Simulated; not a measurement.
# Na2N4P2, r2SCAN: a self-consistent calculation at fixed positions

Program: an electronic-structure code (development build), plane waves with its own PAW datasets. The cell is a crystal's, with a point defect. It was generated, and needn't be a real material. It carries a charge of +2 e.

## Input

Lengths are in Å, energies in eV and positions fractional. Keys for the starting density, mixing and convergence are left out.

```yaml
crystal:
  lattice:
    - [-2.636172, 2.422763, 3.47334]
    - [2.568139, -2.634839, 3.576005]
    - [2.514537, 2.513204, -3.624495]
  atoms:
    - { symbol: Na, position: [0.492363, 0.485354, 0.991041] }
    - { symbol: Na, position: [0.253797, 0.761061, 0.52868] }
    - { symbol: "N", position: [0.38202, 0.238126, 0.366102] }
    - { symbol: "N", position: [0.741171, 0.132777, 0.126565] }
    - { symbol: P, position: [0.855715, 0.021549, 0.651152] }
    - { symbol: "N", position: [0.01469, 0.593476, 0.860723] }
    - { symbol: "N", position: [0.037563, 0.00994, 0.006811] }
    - { symbol: P, position: [0.772519, 0.25535, 0.488755] }
kpoints:
  mp_grid: { grid: [5, 5, 5], shift: [0.0, 0.5, 0.0] }
magnetization:
  spin_polarized: false
scf:
  occupations: { method: fermi_dirac }
  lower_state_search: "off"
hamiltonian:
  pseudopotentials: { kind: paw }
  xc: r2scan
total_charge: 2
basis:
  ecutwfc: 500
```

## Result

- Free energy: -6040.9541 eV per cell, -755.1193 eV per atom (its zero depends on the PAW datasets)
- Energy extrapolated to zero smearing: -6040.9226 eV per cell
- Valence electrons: 46
- k-points at the start of the run: 63
- Spin: not polarised

Electrons near each atom are the smooth valence density's integral over a sphere (radii in Å: Na 1.40, N 1.02, P 1.39). The spheres may overlap, only waves up to 11 Å⁻¹ are summed, and the values aren't ionic charges.

| Atom | Electrons |
|---|---|
| Na 1 | 8.45 |
| Na 2 | 8.37 |
| N 3 | 4.96 |
| N 4 | 4.92 |
| P 5 | 5.83 |
| N 6 | 4.95 |
| N 7 | 5.04 |
| P 8 | 8.28 |

Long-wave Fourier components of the smooth valence density, as the integral over the cell of the density times exp(-iG·r), in electrons:

| h k l | d, Å | Re | Im |
|---|---|---|---|
| 1 0 -1 | 4.160 | -1.49 | 0.28 |
| 0 1 -1 | 4.157 | 1.83 | -0.17 |
| 0 1 0 | 4.077 | -0.90 | -1.23 |
| 1 0 0 | 3.924 | -1.16 | -2.93 |
| 1 -1 0 | 3.626 | -1.76 | -1.20 |
| 1 1 -1 | 3.519 | 1.27 | 1.25 |
| 0 0 1 | 3.451 | 2.65 | 0.68 |
| 0 2 -1 | 2.564 | 18.0 | -6.65 |
| 1 -1 -1 | 2.539 | 11.3 | 2.61 |
| 1 1 -2 | 2.538 | 17.0 | 7.32 |
| 2 0 -1 | 2.488 | 14.0 | -7.30 |
| 1 -1 1 | 2.462 | 11.0 | -1.26 |
| 1 1 0 | 2.396 | 13.8 | 5.56 |
| 1 -2 0 | 2.195 | -3.12 | 9.15 |

This state isn't known to be the ground state.
